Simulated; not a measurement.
# Cr4As4, a composed functional: a self-consistent calculation at fixed positions

Program: an electronic-structure code (development build), plane waves with its own PAW datasets. The cell is a known structure type with other elements put in, at an estimated volume. It was generated, and needn't be a real material.

## Input

Lengths are in Å, energies in eV and positions fractional. Keys for the starting density, mixing and convergence are left out.

```yaml
crystal:
  lattice:
    - [6.255914, 0.0, 0.0]
    - [0.0, 5.651386, 0.0]
    - [0.0, 0.0, 3.296467]
  atoms:
    - { symbol: Cr, position: [0.16, 0.0, 0.25] }
    - { symbol: Cr, position: [0.84, 0.0, 0.75] }
    - { symbol: Cr, position: [0.66, 0.5, 0.75] }
    - { symbol: Cr, position: [0.34, 0.5, 0.25] }
    - { symbol: As, position: [0.63, 0.2, 0.25] }
    - { symbol: As, position: [0.37, 0.8, 0.75] }
    - { symbol: As, position: [0.13, 0.3, 0.75] }
    - { symbol: As, position: [0.87, 0.7, 0.25] }
kpoints:
  mp_grid: { grid: [2, 2, 4], shift: [0, 0, 0] }
magnetization:
  spin_polarized: false
scf:
  occupations: { method: gaussian, width: 0.1143 }
hamiltonian:
  pseudopotentials: { kind: paw }
  xc:
    exchange: pbe
    correlation: pbe
    exx: { coeff: 0.498, omega: 0.111 }
basis:
  ecutwfc: 420
```

## Result

The hybrid ran on the mesh above. Its free energy and density were then corrected to a 3×3×6 mesh, by adding the change that a PBE run showed between the two meshes.

- Free energy: -32929.6493 eV per cell, -4116.2062 eV per atom (its zero depends on the PAW datasets)
- Valence electrons: 116
- k-points at the start of the run: 12
- Spin: not polarised

Electrons near each atom are the smooth valence density's integral over a sphere (radii in Å: Cr 1.40, As 1.40). The spheres may overlap, only waves up to 11 Å⁻¹ are summed, and the values aren't ionic charges.

| Atom | Electrons |
|---|---|
| Cr 1 | 13.87 |
| Cr 2 | 13.87 |
| Cr 3 | 13.87 |
| Cr 4 | 13.87 |
| As 5 | 14.48 |
| As 6 | 14.48 |
| As 7 | 14.48 |
| As 8 | 14.48 |

Long-wave Fourier components of the smooth valence density, as its integral over the cell times exp(-iG·r), in electrons:

| h k l | d, Å | Re | Im |
|---|---|---|---|
| 1 1 0 | 4.194 | 13.9 | 0.00 |
| 1 -1 0 | 4.194 | 13.9 | 0.00 |
| 2 0 0 | 3.128 | -18.9 | 0.00 |
| 1 0 1 | 2.916 | -2.35 | 0.00 |
| 1 0 -1 | 2.916 | 2.35 | 0.00 |
| 0 2 0 | 2.826 | 4.79 | 0.00 |
| 2 1 0 | 2.737 | -35.6 | 0.00 |
| 2 -1 0 | 2.737 | 35.6 | 0.00 |
| 1 1 1 | 2.592 | 23.6 | 0.00 |
| 1 1 -1 | 2.592 | -23.6 | 0.00 |
| 1 -1 1 | 2.592 | -23.6 | 0.00 |
| 1 -1 -1 | 2.592 | 23.6 | 0.00 |
| 1 2 0 | 2.575 | 15.5 | 0.00 |
| 1 -2 0 | 2.575 | -15.5 | 0.00 |

This state isn't known to be the ground state.
